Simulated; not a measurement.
# NiO2H2, PBE +U: a self-consistent calculation at fixed positions

Program: an electronic-structure code (development build), plane waves with its own PAW datasets. The cell is strained, with displaced atoms. It was generated, and needn't be a real material.

## Input

Lengths are in Å, energies in eV and positions fractional. Keys for the starting density, mixing and convergence are left out.

```yaml
crystal:
  lattice:
    - [3.131927, -0.014125, 0.002355]
    - [-1.578196, 2.749304, 0.014565]
    - [0.003468, 0.026776, 4.596946]
  atoms:
    - { symbol: Ni, position: [0.004284, 0.020304, 0.003575] }
    - { symbol: O, position: [0.352891, 0.687877, 0.209755] }
    - { symbol: O, position: [0.664978, 0.337896, 0.790873] }
    - { symbol: H, position: [0.302297, 0.636712, 0.463591] }
    - { symbol: H, position: [0.656705, 0.324899, 0.543103] }
kpoints:
  mp_grid: { grid: [7, 7, 4], shift: [0.5, 0.5, 0.5] }
magnetization:
  spin_polarized: true
scf:
  occupations: { method: methfessel_paxton, width: 0.0271 }
hamiltonian:
  pseudopotentials: { kind: paw }
  xc: pbe
  hubbard:
    projectors: all-electron-ortho-atomic
    sites: [{ species: Ni, l: d, u: 4.79, j: 0.87 }]
    double_counting: amf
basis:
  ecutwfc: 420
```

## Result

- Free energy: -7006.3401 eV per cell, -1401.2680 eV per atom (its zero depends on the PAW datasets)
- Energy extrapolated to zero smearing: -7006.3401 eV per cell
- Valence electrons: 32
- k-points at the start of the run: 98
- Spin: collinear
- Total spin moment of the cell: about 2.0 μB

Electrons near each atom are the smooth valence density's integral over a sphere (radii in Å: Ni 1.38, O 0.95, H 0.66). The spheres may overlap, only waves up to 11 Å⁻¹ are summed, and the values aren't ionic charges. The spin moments are the program's own, from other spheres that don't overlap.

| Atom | Electrons | Spin moment, μB |
|---|---|---|
| Ni 1 | 17.71 | 1.69 |
| O 2 | 5.72 | 0.06 |
| O 3 | 5.74 | 0.06 |
| H 4 | 0.67 | 0.00 |
| H 5 | 0.72 | 0.00 |

Eigenvalues of the Hubbard occupation matrices (spin up; spin down):

- Ni 1 3d: 0.99 0.99 0.99 1.00 1.00; 0.13 0.14 0.99 0.99 1.00

Long-wave Fourier components of the smooth valence density, as its integral over the cell times exp(-iG·r), in electrons:

| h k l | d, Å | Re | Im |
|---|---|---|---|
| 0 0 1 | 4.597 | 16.9 | -0.32 |
| 0 1 0 | 2.742 | 8.46 | -1.39 |
| 1 -1 0 | 2.730 | 8.24 | 1.18 |
| 1 0 0 | 2.709 | 7.77 | -0.13 |
| 0 1 1 | 2.367 | 17.8 | -2.17 |
| 1 -1 -1 | 2.352 | 4.80 | 1.27 |
| 0 1 -1 | 2.343 | 4.81 | -0.65 |
| 1 -1 1 | 2.343 | 17.5 | 1.03 |
| 1 0 1 | 2.341 | 5.02 | -0.18 |
| 1 0 -1 | 2.327 | 17.0 | -0.24 |
| 0 0 2 | 2.298 | 5.86 | -0.52 |
| 0 1 2 | 1.772 | 12.9 | -2.00 |
| 1 -1 -2 | 1.762 | 9.31 | 1.37 |
| 1 0 2 | 1.759 | 9.80 | -0.70 |

This state isn't known to be the ground state.
